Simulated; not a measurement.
# SmBa2SbO6, PBE: a self-consistent calculation at fixed positions

Program: an electronic-structure code (development build), plane waves with its own PAW datasets. The cell is strained, with displaced atoms. It was generated, and needn't be a real material.

## Input

Lengths are in Å, energies in eV and positions fractional. Keys for the starting density, mixing and convergence are left out.

```yaml
crystal:
  lattice:
    - [-0.016841, 4.21718, 4.260034]
    - [4.218086, -0.014469, 4.257662]
    - [4.229112, 4.225835, -0.025495]
  atoms:
    - { symbol: Sm, position: [0.495856, 0.49763, 0.500607] }
    - { symbol: Ba, position: [0.246139, 0.249316, 0.254297] }
    - { symbol: Ba, position: [0.746414, 0.752483, 0.750551] }
    - { symbol: Sb, position: [0.004119, 0.998619, 0.005555] }
    - { symbol: O, position: [0.766737, 0.234362, 0.232445] }
    - { symbol: O, position: [0.23206, 0.753839, 0.244013] }
    - { symbol: O, position: [0.237413, 0.762094, 0.769263] }
    - { symbol: O, position: [0.767848, 0.231859, 0.769715] }
    - { symbol: O, position: [0.232736, 0.23104, 0.768377] }
    - { symbol: O, position: [0.775447, 0.760194, 0.22894] }
kpoints:
  mp_grid: { grid: [4, 4, 4], shift: [0.5, 0.5, 0.5] }
magnetization:
  spin_polarized: false
scf:
  occupations: { method: cold, width: 0.0158 }
  lower_state_search: "off"
hamiltonian:
  pseudopotentials: { kind: paw }
  xc: pbe
basis:
  ecutwfc: 420
```

## Result

- Free energy: -30038.3526 eV per cell, -3003.8353 eV per atom (its zero depends on the PAW datasets)
- Energy extrapolated to zero smearing: -30038.3524 eV per cell
- Valence electrons: 87
- k-points at the start of the run: 32
- Spin: not polarised

Electrons near each atom are the smooth valence density's integral over a sphere (radii in Å: Sm 1.40, Ba 1.40, Sb 1.40, O 0.95). The spheres may overlap, only waves up to 11 Å⁻¹ are summed, and the values aren't ionic charges.

| Atom | Electrons |
|---|---|
| Sm 1 | 13.96 |
| Ba 2 | 7.36 |
| Ba 3 | 7.36 |
| Sb 4 | 14.06 |
| O 5 | 5.73 |
| O 6 | 5.74 |
| O 7 | 5.71 |
| O 8 | 5.70 |
| O 9 | 5.72 |
| O 10 | 5.70 |

Long-wave Fourier components of the smooth valence density, as its integral over the cell times exp(-iG·r), in electrons:

| h k l | d, Å | Re | Im |
|---|---|---|---|
| 0 0 1 | 4.918 | 2.83 | -0.37 |
| 1 0 0 | 4.905 | 3.20 | -0.64 |
| 0 1 0 | 4.901 | 2.31 | 0.00 |
| 1 1 1 | 4.879 | 3.17 | -1.00 |
| 1 1 0 | 4.271 | 22.0 | 0.52 |
| 0 1 1 | 4.232 | 21.9 | 0.42 |
| 1 0 1 | 4.229 | 21.9 | -0.43 |
| 1 0 -1 | 3.016 | 15.7 | 1.38 |
| 0 1 -1 | 3.013 | 15.5 | -0.21 |
| 2 1 1 | 2.997 | 15.6 | -0.02 |
| 1 2 1 | 2.997 | 15.4 | 0.11 |
| 1 -1 0 | 2.993 | 15.3 | 0.13 |
| 1 1 2 | 2.989 | 15.4 | 0.10 |
| 1 1 -1 | 2.579 | -1.08 | -0.13 |

This state isn't known to be the ground state.
